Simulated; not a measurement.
# Tl2YIO4, B3LYP: a self-consistent calculation at fixed positions

Program: an electronic-structure code (development build), plane waves with its own PAW datasets. The cell is a known structure type with other elements put in, at an estimated volume. It was generated, and needn't be a real material.

## Input

Lengths are in Å, energies in eV and positions fractional. Keys for the starting density, mixing and convergence are left out.

```yaml
crystal:
  lattice:
    - [3.899227, 0.0, 0.0]
    - [0.0, 3.899227, 0.0]
    - [0.0, 0.0, 9.555743]
  atoms:
    - { symbol: Tl, position: [0.5, 0.5, 0.7414] }
    - { symbol: Tl, position: [0.5, 0.5, 0.2586] }
    - { symbol: "Y", position: [0.0, 0.0, 0.0] }
    - { symbol: I, position: [0.0, 0.0, 0.5] }
    - { symbol: O, position: [0.5, 0.0, 0.858] }
    - { symbol: O, position: [0.0, 0.5, 0.858] }
    - { symbol: O, position: [0.5, 0.0, 0.142] }
    - { symbol: O, position: [0.0, 0.5, 0.142] }
kpoints:
  mp_grid: { grid: [4, 4, 1], shift: [0, 0, 0] }
magnetization:
  spin_polarized: false
scf:
  occupations: { method: fermi_dirac, width: 0.013 }
hamiltonian:
  pseudopotentials: { kind: paw }
  xc: b3lyp
basis:
  ecutwfc: 420
```

## Result

The hybrid ran on the mesh above. Its free energy and density were then corrected to a 5×5×2 mesh, by adding the change that a BLYP run showed between the two meshes.

- Free energy: -36584.9811 eV per cell, -4573.1226 eV per atom (its zero depends on the PAW datasets)
- Valence electrons: 78
- k-points at the start of the run: 6
- Spin: not polarised

Electrons near each atom are the smooth valence density's integral over a sphere (radii in Å: Tl 1.40, Y 1.40, I 1.40, O 0.95). The spheres may overlap, only waves up to 11 Å⁻¹ are summed, and the values aren't ionic charges.

| Atom | Electrons |
|---|---|
| Tl 1 | 11.17 |
| Tl 2 | 11.17 |
| Y 3 | 8.86 |
| I 4 | 15.08 |
| O 5 | 5.67 |
| O 6 | 5.67 |
| O 7 | 5.67 |
| O 8 | 5.67 |

Long-wave Fourier components of the smooth valence density, as its integral over the cell times exp(-iG·r), in electrons:

| h k l | d, Å | Re | Im |
|---|---|---|---|
| 0 0 1 | 9.556 | 7.50 | 0.00 |
| 0 0 2 | 4.778 | -2.74 | 0.00 |
| 0 1 0 | 3.899 | 1.94 | 0.00 |
| 1 0 0 | 3.899 | 1.94 | 0.00 |
| 0 1 1 | 3.610 | -4.40 | 0.00 |
| 0 1 -1 | 3.610 | -4.40 | 0.00 |
| 1 0 1 | 3.610 | -4.40 | 0.00 |
| 1 0 -1 | 3.610 | -4.40 | 0.00 |
| 0 0 3 | 3.185 | -19.6 | 0.00 |
| 0 1 2 | 3.021 | 29.3 | 0.00 |
| 0 1 -2 | 3.021 | 29.3 | 0.00 |
| 1 0 2 | 3.021 | 29.3 | 0.00 |
| 1 0 -2 | 3.021 | 29.3 | 0.00 |
| 1 1 0 | 2.757 | 9.45 | 0.00 |

This state isn't known to be the ground state.
